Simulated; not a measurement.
# K15F16, PBE: a self-consistent calculation at fixed positions

Program: an electronic-structure code (development build), plane waves with its own PAW datasets. The cell is a crystal's, with a point defect. It was generated, and needn't be a real material.

## Input

Lengths are in Å, energies in eV and positions fractional. Keys for the starting density, mixing and convergence are left out.

```yaml
crystal:
  lattice:
    - [-5.33676698, 5.33676698, 5.33676698]
    - [5.33676698, -5.33676698, 5.33676698]
    - [5.33676698, 5.33676698, -5.33676698]
  atoms:
    - { symbol: K, position: [0.0, 0.25, 0.75] }
    - { symbol: K, position: [0.0, 0.5, 0.5] }
    - { symbol: K, position: [0.0, 0.75, 0.25] }
    - { symbol: K, position: [0.25, 0.0, 0.75] }
    - { symbol: K, position: [0.25, 0.25, 0.5] }
    - { symbol: K, position: [0.25, 0.5, 0.25] }
    - { symbol: K, position: [0.25, 0.75, 0.0] }
    - { symbol: K, position: [0.5, 0.0, 0.5] }
    - { symbol: K, position: [0.5, 0.25, 0.25] }
    - { symbol: K, position: [0.5, 0.5, 0.0] }
    - { symbol: K, position: [0.5, 0.75, 0.75] }
    - { symbol: K, position: [0.75, 0.0, 0.25] }
    - { symbol: K, position: [0.75, 0.25, 0.0] }
    - { symbol: K, position: [0.75, 0.5, 0.75] }
    - { symbol: K, position: [0.75, 0.75, 0.5] }
    - { symbol: F, position: [0.5, 0.5, 0.5] }
    - { symbol: F, position: [0.5, 0.75, 0.25] }
    - { symbol: F, position: [0.5, 0.0, 0.0] }
    - { symbol: F, position: [0.5, 0.25, 0.75] }
    - { symbol: F, position: [0.75, 0.5, 0.25] }
    - { symbol: F, position: [0.75, 0.75, 0.0], spin: 0.1667 }
    - { symbol: F, position: [0.75, 0.0, 0.75], spin: 0.1667 }
    - { symbol: F, position: [0.75, 0.25, 0.5] }
    - { symbol: F, position: [0.0, 0.5, 0.0] }
    - { symbol: F, position: [0.0, 0.75, 0.75], spin: 0.1667 }
    - { symbol: F, position: [0.0, 0.0, 0.5] }
    - { symbol: F, position: [0.0, 0.25, 0.25], spin: 0.1667 }
    - { symbol: F, position: [0.25, 0.5, 0.75] }
    - { symbol: F, position: [0.25, 0.75, 0.5] }
    - { symbol: F, position: [0.25, 0.0, 0.25], spin: 0.1667 }
    - { symbol: F, position: [0.25, 0.25, 0.0], spin: 0.1667 }
kpoints:
  mp_grid: { grid: [3, 3, 3], shift: [0.5, 0.5, 0.5] }
magnetization:
  spin_polarized: true
scf:
  occupations: { method: fermi_dirac, width: 0.0159 }
hamiltonian:
  pseudopotentials: { kind: paw }
  xc: pbe
basis:
  ecutwfc: 420
```

## Result

- Free energy: -36036.9430 eV per cell, -1162.4820 eV per atom (its zero depends on the PAW datasets)
- Energy extrapolated to zero smearing: -36036.9316 eV per cell
- Valence electrons: 247
- k-points at the start of the run: 4
- Spin: collinear

Electrons near each atom are the smooth valence density's integral over a sphere (radii in Å: K 1.40, F 0.96). The spheres may overlap, only waves up to 11 Å⁻¹ are summed, and the values aren't ionic charges. The spin moments are the program's own, from other spheres that don't overlap.

| Atom | Electrons | Spin moment, μB |
|---|---|---|
| K 1 | 7.87 | 0.00 |
| K 2 | 7.87 | 0.00 |
| K 3 | 7.87 | 0.00 |
| K 4 | 7.87 | 0.00 |
| K 5 | 7.87 | 0.00 |
| K 6 | 7.87 | 0.00 |
| K 7 | 7.87 | 0.00 |
| K 8 | 7.87 | 0.00 |
| K 9 | 7.87 | 0.00 |
| K 10 | 7.87 | 0.00 |
| K 11 | 7.87 | 0.00 |
| K 12 | 7.87 | 0.00 |
| K 13 | 7.87 | 0.00 |
| K 14 | 7.87 | 0.00 |
| K 15 | 7.87 | 0.00 |
| F 16 | 6.69 | 0.01 |
| F 17 | 6.69 | 0.01 |
| F 18 | 6.69 | 0.01 |
| F 19 | 6.69 | 0.01 |
| F 20 | 6.69 | 0.01 |
| F 21 | 6.63 | 0.15 |
| F 22 | 6.63 | 0.15 |
| F 23 | 6.69 | 0.01 |
| F 24 | 6.69 | 0.01 |
| F 25 | 6.63 | 0.15 |
| F 26 | 6.69 | 0.01 |
| F 27 | 6.63 | 0.15 |
| F 28 | 6.69 | 0.01 |
| F 29 | 6.69 | 0.01 |
| F 30 | 6.63 | 0.15 |
| F 31 | 6.63 | 0.15 |

Long-wave Fourier components of the smooth valence density, as its integral over the cell times exp(-iG·r), in electrons:

| h k l | d, Å | Re | Im |
|---|---|---|---|
| 0 0 1 | 7.547 | -7.88 | 0.00 |
| 0 1 0 | 7.547 | -7.88 | 0.00 |
| 0 1 -1 | 7.547 | -7.88 | 0.00 |
| 1 0 0 | 7.547 | -7.88 | 0.00 |
| 1 0 -1 | 7.547 | -7.88 | 0.00 |
| 1 -1 0 | 7.547 | -7.88 | 0.00 |
| 1 1 -1 | 5.337 | -7.21 | 0.00 |
| 1 -1 1 | 5.337 | -7.21 | 0.00 |
| 1 -1 -1 | 5.337 | -7.21 | 0.00 |
| 0 1 1 | 4.357 | -6.41 | 0.00 |
| 0 1 -2 | 4.357 | -6.41 | 0.00 |
| 0 2 -1 | 4.357 | -6.41 | 0.00 |
| 1 0 1 | 4.357 | -6.41 | 0.00 |
| 1 1 0 | 4.357 | -6.41 | 0.00 |

This state isn't known to be the ground state.
